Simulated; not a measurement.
# Co2F6, r2SCAN +U: a self-consistent calculation at fixed positions

Program: an electronic-structure code (development build), plane waves with its own PAW datasets. The cell is a known structure type with other elements put in, then strained and with its atoms displaced. It was generated, and needn't be a real material.

## Input

Lengths are in Å, energies in eV and positions fractional. Keys for the starting density, mixing and convergence are left out.

```yaml
crystal:
  lattice:
    - [2.207137, -1.572164, -3.952278]
    - [0.032244, 2.640742, -3.903674]
    - [3.026786, 1.611799, 3.936791]
  atoms:
    - { symbol: Co, position: [0.034307, 0.976675, 0.987444] }
    - { symbol: Co, position: [0.48295, 0.494537, 0.491127] }
    - { symbol: F, position: [0.89528, 0.596576, 0.727859] }
    - { symbol: F, position: [0.242058, 0.920636, 0.756582] }
    - { symbol: F, position: [0.608376, 0.233437, 0.750937] }
    - { symbol: F, position: [0.096745, 0.395932, 0.231202] }
    - { symbol: F, position: [0.734185, 0.121637, 0.251392] }
    - { symbol: F, position: [0.407437, 0.762842, 0.247363] }
kpoints:
  mp_grid: { grid: [5, 5, 4], shift: [0.0, 0.0, 0.5] }
magnetization:
  spin_polarized: true
scf:
  occupations: { method: cold, width: 0.0851 }
hamiltonian:
  pseudopotentials: { kind: paw }
  xc: r2scan
  hubbard:
    projectors: all-electron-ortho-atomic
    sites: [{ species: Co, l: d, u_eff: 2.78 }]
    double_counting: amf
basis:
  ecutwfc: 500
```

## Result

- Free energy: -15124.2903 eV per cell, -1890.5363 eV per atom (its zero depends on the PAW datasets)
- Energy extrapolated to zero smearing: -15124.2903 eV per cell
- Valence electrons: 76
- k-points at the start of the run: 50
- Spin: collinear
- Total spin moment of the cell: about 0.0 μB

Electrons near each atom are the smooth valence density's integral over a sphere (radii in Å: Co 1.39, F 0.96). The spheres may overlap, only waves up to 11 Å⁻¹ are summed, and the values aren't ionic charges. The spin moments are the program's own, from other spheres that don't overlap.

| Atom | Electrons | Spin moment, μB |
|---|---|---|
| Co 1 | 17.51 | 0.02 |
| Co 2 | 17.02 | 0.03 |
| F 3 | 6.73 | 0.00 |
| F 4 | 6.79 | -0.01 |
| F 5 | 6.74 | 0.01 |
| F 6 | 6.75 | -0.01 |
| F 7 | 6.74 | -0.03 |
| F 8 | 6.77 | -0.01 |

Long-wave Fourier components of the smooth valence density, as the integral over the cell of the density times exp(-iG·r), in electrons:

| h k l | d, Å | Re | Im |
|---|---|---|---|
| 0 0 1 | 4.455 | 0.20 | 0.30 |
| 1 0 0 | 3.954 | -0.54 | -3.61 |
| 1 1 -1 | 3.930 | 0.63 | -3.29 |
| 0 1 0 | 3.907 | 0.91 | -0.04 |
| 1 0 -1 | 3.527 | 27.4 | -5.43 |
| 1 1 0 | 3.515 | 26.9 | -0.23 |
| 0 1 -1 | 3.465 | 28.2 | -0.93 |
| 1 0 1 | 2.596 | 20.4 | 0.13 |
| 0 1 1 | 2.595 | 20.8 | 3.78 |
| 1 1 -2 | 2.588 | 21.2 | -4.00 |
| 2 1 -1 | 2.396 | 6.12 | -1.37 |
| 1 -1 0 | 2.370 | 6.11 | -3.86 |
| 1 2 -1 | 2.356 | 9.03 | 2.17 |
| 1 0 -2 | 2.250 | -0.57 | -2.54 |

This state isn't known to be the ground state.
